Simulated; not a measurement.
# O6Cu3LuBa2, a composed functional: a self-consistent calculation at fixed positions

Program: an electronic-structure code (development build), plane waves with its own PAW datasets. The cell is disordered. It was generated, and needn't be a real material.

## Input

Lengths are in Å, energies in eV and positions fractional. Keys for the starting density, mixing and convergence are left out.

```yaml
crystal:
  lattice:
    - [5.043952, -0.72732, 0.653653]
    - [-0.460238, 6.809957, 0.587069]
    - [-0.658383, 0.948503, 5.584654]
  atoms:
    - { symbol: O, position: [0.405576, 0.643633, 0.619632] }
    - { symbol: O, position: [0.165646, 0.661657, 0.069503] }
    - { symbol: Cu, position: [0.681925, 0.053239, 0.292539] }
    - { symbol: Cu, position: [0.885126, 0.501289, 0.876151] }
    - { symbol: Lu, position: [0.337188, 0.312778, 0.928304] }
    - { symbol: Ba, position: [0.676117, 0.464536, 0.383431] }
    - { symbol: Ba, position: [0.609077, 0.929334, 0.831869] }
    - { symbol: Cu, position: [0.06264, 0.910566, 0.175718] }
    - { symbol: O, position: [0.847768, 0.805536, 0.511366] }
    - { symbol: O, position: [0.166944, 0.477383, 0.520122] }
    - { symbol: O, position: [0.110409, 0.802624, 0.750409] }
    - { symbol: O, position: [0.289446, 0.087616, 0.469346] }
kpoints:
  mp_grid: { grid: [4, 3, 3], shift: [0.0, 0.5, 0.0] }
magnetization:
  spin_polarized: false
scf:
  occupations: { method: fermi_dirac }
  lower_state_search: "off"
hamiltonian:
  pseudopotentials: { kind: paw }
  xc:
    exchange: { pbe: { weight: 1.0, kappa: 0.998, mu: 0.1669 } }
    correlation: lda
basis:
  ecutwfc: 420
```

## Result

- Free energy: -49998.4253 eV per cell, -4166.5354 eV per atom (its zero depends on the PAW datasets)
- Energy extrapolated to zero smearing: -49998.3743 eV per cell
- Valence electrons: 138
- k-points at the start of the run: 19
- Spin: not polarised

Electrons near each atom are the smooth valence density's integral over a sphere (radii in Å: O 0.95, Cu 1.40, Lu 1.40, Ba 1.40). The spheres may overlap, only waves up to 11 Å⁻¹ are summed, and the values aren't ionic charges.

| Atom | Electrons |
|---|---|
| O 1 | 5.47 |
| O 2 | 5.52 |
| Cu 3 | 18.36 |
| Cu 4 | 18.51 |
| Lu 5 | 22.74 |
| Ba 6 | 7.49 |
| Ba 7 | 7.47 |
| Cu 8 | 18.44 |
| O 9 | 5.53 |
| O 10 | 5.47 |
| O 11 | 5.40 |
| O 12 | 5.42 |

Long-wave Fourier components of the smooth valence density, as its integral over the cell times exp(-iG·r), in electrons:

| h k l | d, Å | Re | Im |
|---|---|---|---|
| 0 1 0 | 6.488 | 1.39 | 0.74 |
| 0 0 1 | 5.507 | 17.8 | -2.27 |
| 1 0 0 | 5.034 | 9.42 | -4.61 |
| 0 1 1 | 4.868 | -10.1 | -45.4 |
| 1 -1 0 | 4.428 | 2.74 | -17.3 |
| 1 0 1 | 3.792 | 19.9 | -16.2 |
| 0 1 -1 | 3.746 | -12.5 | 25.1 |
| 1 -1 -1 | 3.718 | 3.12 | -15.7 |
| 1 0 -1 | 3.644 | -2.02 | -8.11 |
| 1 1 0 | 3.641 | -8.66 | 30.4 |
| 1 1 1 | 3.316 | 7.11 | -17.0 |
| 0 2 0 | 3.244 | 23.2 | 15.8 |
| 1 -1 1 | 3.234 | 6.21 | -14.8 |
| 0 2 1 | 3.179 | -12.7 | 3.60 |

This state isn't known to be the ground state.
